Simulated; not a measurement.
# PdF3, PBE: a self-consistent calculation at fixed positions

Program: an electronic-structure code (development build), plane waves with its own PAW datasets. The system is an isolated atom, molecule or cluster in a periodic box.

## Input

Lengths are in Å, energies in eV and positions fractional. Keys for the starting density, mixing and convergence are left out.

```yaml
crystal:
  lattice:
    - [12.182005, 0.0, 0.0]
    - [0.0, 12.094782, 0.0]
    - [0.0, 0.0, 12.914341]
  atoms:
    - { symbol: Pd, position: [0.521609783, 0.549392762, 0.51204283], spin: 1 }
    - { symbol: F, position: [0.457442734, 0.58025908, 0.39310369] }
    - { symbol: F, position: [0.583264416, 0.41974092, 0.502044031] }
    - { symbol: F, position: [0.416735584, 0.537540224, 0.60689631] }
kpoints:
  mp_grid: { grid: [1, 1, 1], shift: [0.0, 0.0, 0.0] }
magnetization:
  spin_polarized: true
scf:
  occupations: { method: fermi_dirac }
hamiltonian:
  pseudopotentials: { kind: paw }
  xc: pbe
basis:
  ecutwfc: 420
```

## Result

- Free energy: -9391.1458 eV per cell, -2347.7865 eV per atom (its zero depends on the PAW datasets)
- Energy extrapolated to zero smearing: -9391.0770 eV per cell
- Valence electrons: 39
- k-points at the start of the run: 1
- Spin: collinear
- Total spin moment of the cell: about 1.0 μB

Electrons near each atom are the smooth valence density's integral over a sphere (radii in Å: Pd 1.40, F 0.96). The spheres may overlap, only waves up to 11 Å⁻¹ are summed, and the values aren't ionic charges. The spin moments are the program's own, from other spheres that don't overlap.

| Atom | Electrons | Spin moment, μB |
|---|---|---|
| Pd 1 | 18.34 | 0.43 |
| F 2 | 6.71 | 0.12 |
| F 3 | 6.73 | 0.10 |
| F 4 | 6.70 | 0.11 |

Long-wave Fourier components of the smooth valence density, as its integral over the cell times exp(-iG·r), in electrons:

| h k l | d, Å | Re | Im |
|---|---|---|---|
| 0 0 1 | 12.914 | -35.1 | 1.37 |
| 1 0 0 | 12.182 | -35.8 | 0.39 |
| 0 1 0 | 12.095 | -35.3 | 6.79 |
| 1 0 1 | 8.862 | 33.1 | -2.40 |
| 1 0 -1 | 8.862 | 31.4 | -0.64 |
| 0 1 1 | 8.828 | 32.5 | -7.22 |
| 0 1 -1 | 8.828 | 31.0 | -3.85 |
| 1 1 0 | 8.583 | 35.2 | -6.84 |
| 1 -1 0 | 8.583 | 29.8 | 6.55 |
| 1 1 1 | 7.148 | -33.2 | 7.84 |
| 1 1 -1 | 7.148 | -29.9 | 5.60 |
| 1 -1 1 | 7.148 | -27.0 | -3.06 |
| 1 -1 -1 | 7.148 | -26.9 | -5.61 |
| 0 0 2 | 6.457 | 25.3 | -2.54 |

This state isn't known to be the ground state.
